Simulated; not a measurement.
# Ga3Dy, r2SCAN: a self-consistent calculation at fixed positions

Program: an electronic-structure code (development build), plane waves with its own PAW datasets. The cell is strained, with displaced atoms. It was generated, and needn't be a real material.

## Input

Lengths are in Å, energies in eV and positions fractional. Keys for the starting density, mixing and convergence are left out.

```yaml
crystal:
  lattice:
    - [4.174394, -0.049739, 0.024911]
    - [-0.049739, 4.231641, -0.045892]
    - [0.024911, -0.045892, 4.237352]
  atoms:
    - { symbol: Ga, position: [0.931509, 0.476174, 0.480751] }
    - { symbol: Ga, position: [0.50704, 0.948335, 0.552048] }
    - { symbol: Ga, position: [0.511756, 0.454795, 0.028103] }
    - { symbol: Dy, position: [0.025511, 0.058254, 0.975363] }
kpoints:
  mp_grid: { grid: [4, 4, 4], shift: [0.0, 0.0, 0.5] }
magnetization:
  spin_polarized: false
scf:
  occupations: { method: methfessel_paxton, width: 0.03 }
hamiltonian:
  pseudopotentials: { kind: paw }
  xc: r2scan
basis:
  ecutwfc: 500
```

## Result

- Free energy: -21985.1795 eV per cell, -5496.2949 eV per atom (its zero depends on the PAW datasets)
- Energy extrapolated to zero smearing: -21985.1797 eV per cell
- Valence electrons: 59
- k-points at the start of the run: 32
- Spin: not polarised

Electrons near each atom are the smooth valence density's integral over a sphere (radii in Å: Ga 1.40, Dy 1.40). The spheres may overlap, only waves up to 11 Å⁻¹ are summed, and the values aren't ionic charges.

| Atom | Electrons |
|---|---|
| Ga 1 | 12.11 |
| Ga 2 | 12.07 |
| Ga 3 | 12.15 |
| Dy 4 | 18.09 |

Long-wave Fourier components of the smooth valence density, as its integral over the cell times exp(-iG·r), in electrons:

| h k l | d, Å | Re | Im |
|---|---|---|---|
| 0 0 1 | 4.236 | 5.13 | 2.68 |
| 0 1 0 | 4.230 | 3.78 | -6.78 |
| 1 0 0 | 4.173 | 3.67 | 3.17 |
| 0 1 -1 | 3.026 | 4.63 | -15.7 |
| 1 -1 0 | 3.006 | 3.60 | 0.18 |
| 1 0 1 | 2.990 | 4.47 | -5.87 |
| 0 1 1 | 2.962 | 2.82 | -1.16 |
| 1 0 -1 | 2.956 | 2.89 | -5.01 |
| 1 1 0 | 2.937 | 3.31 | -11.8 |
| 1 -1 1 | 2.479 | 30.6 | -2.36 |
| 1 -1 -1 | 2.425 | 34.1 | 0.04 |
| 1 1 -1 | 2.421 | 29.2 | 4.50 |
| 1 1 1 | 2.406 | 31.6 | 1.24 |
| 0 0 2 | 2.118 | 28.3 | -2.39 |

This state isn't known to be the ground state.
